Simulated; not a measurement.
# Cu4Au2, PBE: a self-consistent calculation at fixed positions

Program: an electronic-structure code (development build), plane waves with its own PAW datasets. The cell is a known structure type with other elements put in, then strained and with its atoms displaced. It was generated, and needn't be a real material.

## Input

Lengths are in Å, energies in eV and positions fractional. Keys for the starting density, mixing and convergence are left out.

```yaml
crystal:
  lattice:
    - [-2.027752, 3.226939, 3.434059]
    - [4.040609, 4.9e-05, -0.008833]
    - [2.02783, 3.223303, -3.430582]
  atoms:
    - { symbol: Cu, position: [0.223276, 0.199333, 0.89215] }
    - { symbol: Cu, position: [0.628629, 0.180037, 0.286745] }
    - { symbol: Cu, position: [0.818165, 0.889868, 0.108206] }
    - { symbol: Cu, position: [0.39172, 0.82895, 0.736979] }
    - { symbol: Au, position: [0.797667, 0.539167, 0.719662] }
    - { symbol: Au, position: [0.193499, 0.427906, 0.286719] }
kpoints:
  mp_grid: { grid: [4, 5, 4], shift: [0.5, 0.0, 0.5] }
magnetization:
  spin_polarized: false
scf:
  occupations: { method: fermi_dirac }
  lower_state_search: "off"
hamiltonian:
  pseudopotentials: { kind: paw }
  xc: pbe
basis:
  ecutwfc: 420
```

## Result

- Free energy: -52798.2924 eV per cell, -8799.7154 eV per atom (its zero depends on the PAW datasets)
- Energy extrapolated to zero smearing: -52798.2631 eV per cell
- Valence electrons: 114
- k-points at the start of the run: 40
- Spin: not polarised

Electrons near each atom are the smooth valence density's integral over a sphere (radii in Å: Cu 1.40, Au 1.40). The spheres may overlap, only waves up to 11 Å⁻¹ are summed, and the values aren't ionic charges.

| Atom | Electrons |
|---|---|
| Cu 1 | 18.78 |
| Cu 2 | 18.55 |
| Cu 3 | 18.74 |
| Cu 4 | 18.64 |
| Au 5 | 17.73 |
| Au 6 | 17.80 |

Long-wave Fourier components of the smooth valence density, as its integral over the cell times exp(-iG·r), in electrons:

| h k l | d, Å | Re | Im |
|---|---|---|---|
| 1 0 0 | 4.700 | -5.02 | 0.57 |
| 0 0 1 | 4.695 | 14.6 | 0.49 |
| 1 -1 -1 | 3.488 | 6.49 | 4.65 |
| 0 1 0 | 3.474 | 6.14 | -7.78 |
| 1 0 -1 | 3.428 | -6.08 | 2.36 |
| 0 1 1 | 3.424 | -4.44 | -5.50 |
| 1 -1 0 | 3.424 | 0.85 | 5.40 |
| 1 0 1 | 3.225 | 23.3 | -6.71 |
| 2 -1 -1 | 2.428 | -19.6 | -0.25 |
| 1 -1 -2 | 2.426 | 25.2 | 1.69 |
| 1 1 0 | 2.419 | -19.3 | 4.29 |
| 0 1 -1 | 2.417 | 28.8 | 2.78 |
| 2 -1 0 | 2.369 | 40.8 | -3.20 |
| 0 1 2 | 2.367 | 36.9 | -4.77 |

This state isn't known to be the ground state.
